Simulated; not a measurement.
# Ba2H8Rb4, a composed functional: a self-consistent calculation at fixed positions

Program: an electronic-structure code (development build), plane waves with its own PAW datasets. The cell is a known structure type with other elements put in, at an estimated volume. It was generated, and needn't be a real material.

## Input

Lengths are in Å, energies in eV and positions fractional. Keys for the starting density, mixing and convergence are left out.

```yaml
crystal:
  lattice:
    - [6.17819, 0.0, 0.0]
    - [0.0, 6.17819, 0.0]
    - [0.0, 0.0, 9.006988]
  atoms:
    - { symbol: Ba, position: [0.0, 0.0, 0.0] }
    - { symbol: Ba, position: [0.5, 0.5, 0.5] }
    - { symbol: H, position: [0.2023, 0.2023, 0.0] }
    - { symbol: H, position: [0.2977, 0.7023, 0.5] }
    - { symbol: H, position: [0.7977, 0.7977, 0.0] }
    - { symbol: H, position: [0.7023, 0.2977, 0.5] }
    - { symbol: H, position: [0.0, 0.0, 0.1971] }
    - { symbol: H, position: [0.5, 0.5, 0.6971] }
    - { symbol: H, position: [0.5, 0.5, 0.3029] }
    - { symbol: H, position: [0.0, 0.0, 0.8029] }
    - { symbol: Rb, position: [0.0, 0.5, 0.25] }
    - { symbol: Rb, position: [0.0, 0.5, 0.75] }
    - { symbol: Rb, position: [0.5, 0.0, 0.25] }
    - { symbol: Rb, position: [0.5, 0.0, 0.75] }
kpoints:
  mp_grid: { grid: [3, 3, 2], shift: [0.0, 0.0, 0.5] }
magnetization:
  spin_polarized: false
scf:
  occupations: { method: fermi_dirac, width: 0.0925 }
  lower_state_search: "off"
hamiltonian:
  pseudopotentials: { kind: paw }
  xc: { exchange: { b88: 0.9, rpbe: 0.1 }, correlation: pbe }
basis:
  ecutwfc: 420
```

## Result

- Free energy: -25173.8470 eV per cell, -1798.1319 eV per atom (its zero depends on the PAW datasets)
- Energy extrapolated to zero smearing: -25173.8143 eV per cell
- Valence electrons: 64
- k-points at the start of the run: 3
- Spin: not polarised

Electrons near each atom are the smooth valence density's integral over a sphere (radii in Å: Ba 1.40, H 0.66, Rb 1.40). The spheres may overlap, only waves up to 11 Å⁻¹ are summed, and the values aren't ionic charges.

| Atom | Electrons |
|---|---|
| Ba 1 | 8.00 |
| Ba 2 | 8.00 |
| H 3 | 0.74 |
| H 4 | 0.74 |
| H 5 | 0.74 |
| H 6 | 0.74 |
| H 7 | 0.74 |
| H 8 | 0.74 |
| H 9 | 0.74 |
| H 10 | 0.74 |
| Rb 11 | 7.46 |
| Rb 12 | 7.46 |
| Rb 13 | 7.46 |
| Rb 14 | 7.46 |

Long-wave Fourier components of the smooth valence density, as its integral over the cell times exp(-iG·r), in electrons:

| h k l | d, Å | Re | Im |
|---|---|---|---|
| 0 1 1 | 5.095 | 15.1 | 0.00 |
| 0 1 -1 | 5.095 | 15.1 | 0.00 |
| 1 0 1 | 5.095 | 15.1 | 0.00 |
| 1 0 -1 | 5.095 | 15.1 | 0.00 |
| 0 0 2 | 4.503 | -11.9 | 0.00 |
| 1 1 0 | 4.369 | -7.47 | 0.00 |
| 1 -1 0 | 4.369 | -7.47 | 0.00 |
| 1 1 1 | 3.931 | -4.11 | 0.00 |
| 1 1 -1 | 3.931 | -4.11 | 0.00 |
| 1 -1 1 | 3.931 | 4.11 | 0.00 |
| 1 -1 -1 | 3.931 | 4.11 | 0.00 |
| 1 1 2 | 3.136 | 22.6 | 0.00 |
| 1 1 -2 | 3.136 | 22.6 | 0.00 |
| 1 -1 2 | 3.136 | 22.6 | 0.00 |

This state isn't known to be the ground state.
